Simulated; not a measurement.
# K2PdO3, PBE0: a self-consistent calculation at fixed positions

Program: an electronic-structure code (development build), plane waves with its own PAW datasets. The cell is a known structure type with other elements put in, at an estimated volume. It was generated, and needn't be a real material.

## Input

Lengths are in Å, energies in eV and positions fractional. Keys for the starting density, mixing and convergence are left out.

```yaml
crystal:
  lattice:
    - [0.0, 0.0, 3.83813]
    - [0.0, -4.082053, 0.0]
    - [6.670855, 2.041027, -1.919065]
  atoms:
    - { symbol: K, position: [0.3539, 0.3539, 0.7078] }
    - { symbol: K, position: [0.6461, 0.6461, 0.2922] }
    - { symbol: Pd, position: [0.0, 0.0, 0.0], spin: 1.0 }
    - { symbol: O, position: [0.0, 0.5, 0.0] }
    - { symbol: O, position: [0.1519, 0.1519, 0.3038] }
    - { symbol: O, position: [0.8481, 0.8481, 0.6962] }
kpoints:
  mp_grid: { grid: [5, 5, 3], shift: [0, 0, 0] }
magnetization:
  spin_polarized: true
scf:
  occupations: { method: fermi_dirac }
hamiltonian:
  pseudopotentials: { kind: paw }
  xc: pbe0
basis:
  ecutwfc: 420
```

## Result

- Free energy: -11750.8614 eV per cell, -1958.4769 eV per atom (its zero depends on the PAW datasets)
- Energy extrapolated to zero smearing: -11750.8610 eV per cell
- Valence electrons: 54
- k-points at the start of the run: 38
- Spin: collinear
- Total spin moment of the cell: about 2.0 μB

Electrons near each atom are the smooth valence density's integral over a sphere (radii in Å: K 1.40, Pd 1.40, O 0.95). The spheres may overlap, only waves up to 11 Å⁻¹ are summed, and the values aren't ionic charges. The spin moments are the program's own, from other spheres that don't overlap.

| Atom | Electrons | Spin moment, μB |
|---|---|---|
| K 1 | 7.88 | 0.01 |
| K 2 | 7.88 | 0.01 |
| Pd 3 | 17.41 | 0.33 |
| O 4 | 5.66 | 0.02 |
| O 5 | 5.44 | 0.70 |
| O 6 | 5.44 | 0.70 |

Long-wave Fourier components of the smooth valence density, as its integral over the cell times exp(-iG·r), in electrons:

| h k l | d, Å | Re | Im |
|---|---|---|---|
| 0 0 1 | 6.671 | 14.2 | 0.00 |
| 0 1 0 | 3.903 | 6.65 | 0.00 |
| 0 1 -1 | 3.903 | 6.65 | 0.00 |
| 1 0 0 | 3.688 | 16.7 | 0.00 |
| 1 0 -1 | 3.688 | 16.7 | 0.00 |
| 0 0 2 | 3.335 | 0.37 | 0.00 |
| 0 1 1 | 3.007 | 7.86 | 0.00 |
| 0 1 -2 | 3.007 | 7.86 | 0.00 |
| 1 0 1 | 2.906 | 16.3 | 0.00 |
| 1 0 -2 | 2.906 | 16.3 | 0.00 |
| 1 1 -1 | 2.796 | 24.4 | 0.00 |
| 1 -1 0 | 2.796 | 24.4 | 0.00 |
| 1 1 0 | 2.579 | 1.05 | 0.21 |
| 1 1 -2 | 2.579 | 1.05 | -0.21 |

This state isn't known to be the ground state.
